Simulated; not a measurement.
# Hg2Cr2O8, a composed functional: a self-consistent calculation at fixed positions

Program: an electronic-structure code (development build), plane waves with its own PAW datasets. The cell is a known structure type with other elements put in, at an estimated volume. It was generated, and needn't be a real material.

## Input

Lengths are in Å, energies in eV and positions fractional. Keys for the starting density, mixing and convergence are left out.

```yaml
crystal:
  lattice:
    - [0.0, 5.85871235, 0.0]
    - [5.53500876, -2.92935568, 0.0]
    - [1.97292152, 0.0, -4.61227061]
  atoms:
    - { symbol: Hg, position: [0.5, 0.5, 0.0] }
    - { symbol: Hg, position: [0.0, 0.5, 0.5] }
    - { symbol: Cr, position: [0.1879, 0.0, 0.75] }
    - { symbol: Cr, position: [0.8121, 0.0, 0.25] }
    - { symbol: O, position: [0.1884, 0.1932, 0.9721] }
    - { symbol: O, position: [0.9952, 0.8068, 0.5279] }
    - { symbol: O, position: [0.8116, 0.8068, 0.0279] }
    - { symbol: O, position: [0.0048, 0.1932, 0.4721] }
    - { symbol: O, position: [0.4838, 0.232, 0.5255] }
    - { symbol: O, position: [0.2518, 0.768, 0.9745] }
    - { symbol: O, position: [0.5162, 0.768, 0.4745] }
    - { symbol: O, position: [0.7482, 0.232, 0.0255] }
kpoints:
  mp_grid: { grid: [4, 4, 4], shift: [0.0, 0.0, 0.5] }
magnetization:
  spin_polarized: false
scf:
  occupations: { method: cold, width: 0.0469 }
  lower_state_search: "off"
hamiltonian:
  pseudopotentials: { kind: paw }
  xc: { exchange: { rpw86: 0.28, rpbe: 0.72 }, correlation: lyp }
basis:
  ecutwfc: 420
```

## Result

- Free energy: -39002.8029 eV per cell, -3250.2336 eV per atom (its zero depends on the PAW datasets)
- Energy extrapolated to zero smearing: -39002.8029 eV per cell
- Valence electrons: 116
- k-points at the start of the run: 20
- Spin: not polarised

Electrons near each atom are the smooth valence density's integral over a sphere (radii in Å: Hg 1.40, Cr 1.40, O 0.95). The spheres may overlap, only waves up to 11 Å⁻¹ are summed, and the values aren't ionic charges.

| Atom | Electrons |
|---|---|
| Hg 1 | 18.71 |
| Hg 2 | 18.71 |
| Cr 3 | 15.12 |
| Cr 4 | 15.12 |
| O 5 | 5.69 |
| O 6 | 5.69 |
| O 7 | 5.69 |
| O 8 | 5.69 |
| O 9 | 5.58 |
| O 10 | 5.58 |
| O 11 | 5.58 |
| O 12 | 5.58 |

Long-wave Fourier components of the smooth valence density, as its integral over the cell times exp(-iG·r), in electrons:

| h k l | d, Å | Re | Im |
|---|---|---|---|
| 0 1 0 | 5.089 | 0.30 | 0.00 |
| 1 0 0 | 5.078 | 12.9 | 0.00 |
| 1 -1 0 | 5.078 | 12.9 | 0.00 |
| 1 0 1 | 3.806 | -3.04 | 0.00 |
| 1 -1 -1 | 3.806 | 3.04 | 0.00 |
| 1 0 -1 | 3.123 | -42.7 | 0.00 |
| 1 -1 1 | 3.123 | 42.7 | 0.00 |
| 1 1 1 | 2.978 | 41.2 | 0.00 |
| 1 -2 -1 | 2.978 | -41.2 | 0.00 |
| 1 1 0 | 2.936 | 9.92 | 0.00 |
| 1 -2 0 | 2.936 | 9.92 | 0.00 |
| 2 -1 0 | 2.929 | -31.8 | 0.00 |
| 0 2 0 | 2.545 | 10.7 | 0.00 |
| 2 0 0 | 2.539 | 11.8 | 0.00 |

This state isn't known to be the ground state.
